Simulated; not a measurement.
# Na4H2, a composed functional: a self-consistent calculation at fixed positions

Program: an electronic-structure code (development build), plane waves with its own PAW datasets. The cell is a known structure type with other elements put in, at an estimated volume, with no exact symmetry. It was generated, and needn't be a real material.

## Input

Lengths are in Å, energies in eV and positions fractional. Keys for the starting density, mixing and convergence are left out.

```yaml
crystal:
  lattice:
    - [3.97736743, -0.01784983, -0.02279458]
    - [-0.01781873, 3.90664526, 0.02694379]
    - [1.55531492, 0.03771608, 6.51823523]
  atoms:
    - { symbol: Na, position: [0.922907, 0.26377, 0.230189] }
    - { symbol: Na, position: [0.086695, 0.788996, 0.766994] }
    - { symbol: Na, position: [0.534964, 0.259275, 0.803202] }
    - { symbol: Na, position: [0.479104, 0.764208, 0.164856] }
    - { symbol: H, position: [0.649312, 0.235908, 0.394158] }
    - { symbol: H, position: [0.380819, 0.750688, 0.607995] }
kpoints:
  mp_grid: { grid: [5, 5, 3], shift: [0.0, 0.5, 0.0] }
magnetization:
  spin_polarized: false
scf:
  occupations: { method: fermi_dirac }
  lower_state_search: "off"
hamiltonian:
  pseudopotentials: { kind: paw }
  xc:
    exchange: { pbe: { weight: 1.0, kappa: 0.499, mu: 0.1503 } }
    correlation: lyp
basis:
  ecutwfc: 420
```

## Result

- Free energy: -5934.4346 eV per cell, -989.0724 eV per atom (its zero depends on the PAW datasets)
- Energy extrapolated to zero smearing: -5934.4079 eV per cell
- Valence electrons: 38
- k-points at the start of the run: 38
- Spin: not polarised

Electrons near each atom are the smooth valence density's integral over a sphere (radii in Å: Na 1.40, H 0.66). The spheres may overlap, only waves up to 11 Å⁻¹ are summed, and the values aren't ionic charges.

| Atom | Electrons |
|---|---|
| Na 1 | 8.81 |
| Na 2 | 8.78 |
| Na 3 | 8.37 |
| Na 4 | 8.37 |
| H 5 | 0.67 |
| H 6 | 0.67 |

Long-wave Fourier components of the smooth valence density, as its integral over the cell times exp(-iG·r), in electrons:

| h k l | d, Å | Re | Im |
|---|---|---|---|
| 0 0 1 | 6.527 | 7.20 | 0.73 |
| 0 1 0 | 3.906 | 1.44 | -0.21 |
| 1 0 0 | 3.874 | -3.06 | 0.39 |
| 1 0 1 | 3.722 | 2.16 | -0.84 |
| 0 1 1 | 3.372 | -1.98 | 2.40 |
| 0 1 -1 | 3.332 | 2.44 | -0.18 |
| 0 0 2 | 3.263 | -21.3 | -1.99 |
| 1 0 -1 | 3.042 | -8.34 | 0.69 |
| 1 0 2 | 2.832 | -4.39 | 1.29 |
| 1 -1 0 | 2.767 | -8.92 | -0.63 |
| 1 1 0 | 2.734 | 10.1 | -1.66 |
| 1 -1 1 | 2.700 | 21.1 | 2.83 |
| 1 1 1 | 2.690 | -20.0 | 1.99 |
| 0 1 2 | 2.521 | 6.81 | 1.76 |

This state isn't known to be the ground state.
